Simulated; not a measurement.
# Ga2, a composed functional: a self-consistent calculation at fixed positions

Program: an electronic-structure code (development build), plane waves with its own PAW datasets. The cell is strained, with displaced atoms. It was generated, and needn't be a real material.

## Input

Lengths are in Å, energies in eV and positions fractional. Keys for the starting density, mixing and convergence are left out.

```yaml
crystal:
  lattice:
    - [-1.407812, 1.474105, 2.112444]
    - [2.823469, -0.018919, 0.016858]
    - [1.369974, 4.226351, -2.012843]
  atoms:
    - { symbol: Ga, position: [0.992712, 0.985632, 0.011208] }
    - { symbol: Ga, position: [0.492877, 0.008798, 0.487087] }
kpoints:
  mp_grid: { grid: [4, 5, 2], shift: [0, 0, 0] }
magnetization:
  spin_polarized: false
scf:
  occupations: { method: gaussian, width: 0.2551 }
hamiltonian:
  pseudopotentials: { kind: paw }
  xc:
    exchange: pbe
    correlation: pbe
    exx: { coeff: 0.409, omega: 0.137 }
basis:
  ecutwfc: 420
```

## Result

The hybrid ran on the mesh above. Its free energy and density were then corrected to a 7×8×4 mesh, by adding the change that a PBE run showed between the two meshes.

- Free energy: -7567.3726 eV per cell, -3783.6863 eV per atom (its zero depends on the PAW datasets)
- Valence electrons: 26
- k-points at the start of the run: 22
- Spin: not polarised

Electrons near each atom are the smooth valence density's integral over a sphere (radii in Å: Ga 1.40). The spheres may overlap, only waves up to 11 Å⁻¹ are summed, and the values aren't ionic charges.

| Atom | Electrons |
|---|---|
| Ga 1 | 11.91 |
| Ga 2 | 11.91 |

Long-wave Fourier components of the smooth valence density, as its integral over the cell times exp(-iG·r), in electrons:

| h k l | d, Å | Re | Im |
|---|---|---|---|
| 0 0 1 | 4.633 | 0.01 | -1.66 |
| 1 -1 0 | 2.437 | 0.03 | -1.16 |
| 0 1 1 | 2.428 | 0.00 | -0.05 |
| 1 0 1 | 2.397 | 15.8 | 0.80 |
| 0 1 0 | 2.355 | 15.6 | 0.27 |
| 1 -1 -1 | 2.328 | 15.5 | 0.35 |
| 0 0 2 | 2.317 | 15.3 | 0.16 |
| 1 0 -1 | 2.095 | 14.3 | 0.57 |
| 1 -1 1 | 2.019 | 13.8 | 0.46 |
| 0 1 2 | 1.992 | 13.8 | 0.39 |
| 0 1 -1 | 1.876 | -0.02 | 1.96 |
| 1 0 2 | 1.867 | 0.11 | -1.98 |
| 1 -1 -2 | 1.844 | -0.02 | 1.04 |
| 1 0 -2 | 1.592 | -0.06 | 1.74 |

This state isn't known to be the ground state.
